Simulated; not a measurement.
# Ge2Ag2Ba, r2SCAN with spin-orbit coupling: a self-consistent calculation at fixed positions

Program: an electronic-structure code (development build), plane waves with its own PAW datasets. The cell is strained, with displaced atoms. It was generated, and needn't be a real material.

## Input

Lengths are in Å, energies in eV and positions fractional. Keys for the starting density, mixing and convergence are left out.

```yaml
crystal:
  lattice:
    - [0.013595, 4.581762, 0.018866]
    - [4.607066, 0.013595, -0.039554]
    - [2.356492, 2.275661, -5.383748]
  atoms:
    - { symbol: Ge, position: [0.361514, 0.401301, 0.205345] }
    - { symbol: Ge, position: [0.574704, 0.592061, 0.75976] }
    - { symbol: Ag, position: [0.790119, 0.272629, 0.472532] }
    - { symbol: Ag, position: [0.206925, 0.743159, 0.549284] }
    - { symbol: Ba, position: [0.999367, 0.989952, 0.000306] }
kpoints:
  mp_grid: { grid: [4, 4, 4], shift: [0.0, 0.5, 0.5] }
magnetization:
  noncollinear: true
  spin_orbit: true
scf:
  occupations: { method: fermi_dirac }
hamiltonian:
  pseudopotentials: { kind: paw_fr }
  xc: r2scan
basis:
  ecutwfc: 500
```

## Result

- Free energy: -29745.2660 eV per cell, -5949.0532 eV per atom (its zero depends on the PAW datasets)
- Energy extrapolated to zero smearing: -29745.2348 eV per cell
- Valence electrons: 76
- k-points at the start of the run: 32
- Spin: spinor wavefunctions, with every site's spin moment under 0.01 μB

Electrons near each atom are the smooth valence density's integral over a sphere (radii in Å: Ge 1.40, Ag 1.40, Ba 1.40). The spheres may overlap, only waves up to 11 Å⁻¹ are summed, and the values aren't ionic charges.

| Atom | Electrons |
|---|---|
| Ge 1 | 12.99 |
| Ge 2 | 13.07 |
| Ag 3 | 18.12 |
| Ag 4 | 18.15 |
| Ba 5 | 7.40 |

Long-wave Fourier components of the smooth valence density, as the integral over the cell of the density times exp(-iG·r), in electrons:

| h k l | d, Å | Re | Im |
|---|---|---|---|
| 0 0 1 | 5.373 | -21.1 | 2.64 |
| 0 1 1 | 4.261 | -14.8 | -1.19 |
| 1 0 0 | 4.227 | -4.08 | -3.47 |
| 0 1 0 | 4.208 | -16.1 | 0.09 |
| 1 0 1 | 4.202 | -11.3 | -5.12 |
| 1 1 1 | 3.258 | -3.53 | 9.70 |
| 1 -1 0 | 3.239 | -2.56 | 1.84 |
| 0 1 2 | 2.852 | 22.9 | 1.08 |
| 1 0 -1 | 2.833 | 0.29 | -0.07 |
| 1 0 2 | 2.811 | 6.75 | 4.70 |
| 0 1 -1 | 2.804 | 18.5 | -0.34 |
| 1 -1 -1 | 2.796 | 26.6 | 2.74 |
| 1 1 2 | 2.794 | 27.0 | -3.70 |
| 1 1 0 | 2.778 | 30.6 | 0.49 |

This state isn't known to be the ground state.
